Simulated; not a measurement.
# Cs2Cr2Cl6, a composed functional: a self-consistent calculation at fixed positions

Program: an electronic-structure code (development build), plane waves with its own PAW datasets. The cell is a slab in vacuum. It was generated, and needn't be a real material.

## Input

Lengths are in Å, energies in eV and positions fractional. Keys for the starting density, mixing and convergence are left out.

```yaml
crystal:
  lattice:
    - [7.478949, 0.0, 0.0]
    - [-3.739057, 8.830179, 0.0]
    - [0.0, 0.0, 16.319229]
  atoms:
    - { symbol: Cs, position: [0.431575, 0.858312, 0.092259] }
    - { symbol: Cs, position: [0.722636, 0.422792, 0.052254] }
    - { symbol: Cr, position: [0.187014, 0.38676, 0.208156], spin: 3.0 }
    - { symbol: Cr, position: [0.075847, 0.143837, 0.068207], spin: 3.0 }
    - { symbol: Cl, position: [0.177776, 0.389929, 0.046674] }
    - { symbol: Cl, position: [0.544088, 0.577012, 0.224807] }
    - { symbol: Cl, position: [0.339915, 0.186843, 0.172061] }
    - { symbol: Cl, position: [0.943243, 0.8542, 0.077337] }
    - { symbol: Cl, position: [0.856175, 0.171976, 0.173285] }
    - { symbol: Cl, position: [0.087874, 0.565516, 0.230567] }
kpoints:
  mp_grid: { grid: [3, 2, 1], shift: [0.0, 0.0, 0.0] }
magnetization:
  spin_polarized: true
scf:
  occupations: { method: fermi_dirac }
hamiltonian:
  pseudopotentials: { kind: paw }
  xc: { exchange: r2scan, correlation: pbesol }
basis:
  ecutwfc: 500
```

## Result

- Free energy: -24699.3051 eV per cell, -2469.9305 eV per atom (its zero depends on the PAW datasets)
- Energy extrapolated to zero smearing: -24699.2899 eV per cell
- Valence electrons: 88
- k-points at the start of the run: 4
- Spin: collinear
- Total spin moment of the cell: about 8.0 μB

Electrons near each atom are the smooth valence density's integral over a sphere (radii in Å: Cs 1.40, Cr 1.40, Cl 1.28). The spheres may overlap, only waves up to 11 Å⁻¹ are summed, and the values aren't ionic charges. The spin moments are the program's own, from other spheres that don't overlap.

| Atom | Electrons | Spin moment, μB |
|---|---|---|
| Cs 1 | 6.67 | 0.00 |
| Cs 2 | 6.68 | 0.00 |
| Cr 3 | 12.99 | 3.18 |
| Cr 4 | 13.03 | 3.34 |
| Cl 5 | 6.35 | 0.01 |
| Cl 6 | 6.20 | -0.04 |
| Cl 7 | 6.25 | 0.00 |
| Cl 8 | 6.21 | -0.01 |
| Cl 9 | 6.26 | -0.01 |
| Cl 10 | 6.33 | 0.01 |

Long-wave Fourier components of the smooth valence density, as its integral over the cell times exp(-iG·r), in electrons:

| h k l | d, Å | Re | Im |
|---|---|---|---|
| 0 0 1 | 16.319 | 52.0 | -57.7 |
| 0 1 0 | 8.830 | -11.2 | -21.3 |
| 0 0 2 | 8.160 | -4.80 | -51.1 |
| 0 1 1 | 7.766 | -11.6 | -1.86 |
| 0 1 -1 | 7.766 | 15.8 | -25.8 |
| 1 0 0 | 6.887 | 17.1 | -18.7 |
| 1 -1 0 | 6.887 | 15.0 | 19.1 |
| 1 0 1 | 6.345 | -2.27 | -16.6 |
| 1 0 -1 | 6.345 | 27.9 | 0.74 |
| 1 -1 1 | 6.345 | 27.0 | -0.66 |
| 1 -1 -1 | 6.345 | -4.65 | 15.7 |
| 0 1 2 | 5.993 | 1.61 | -2.25 |
| 0 1 -2 | 5.993 | 30.1 | 3.85 |
| 0 0 3 | 5.440 | -14.7 | -12.7 |

This state isn't known to be the ground state.
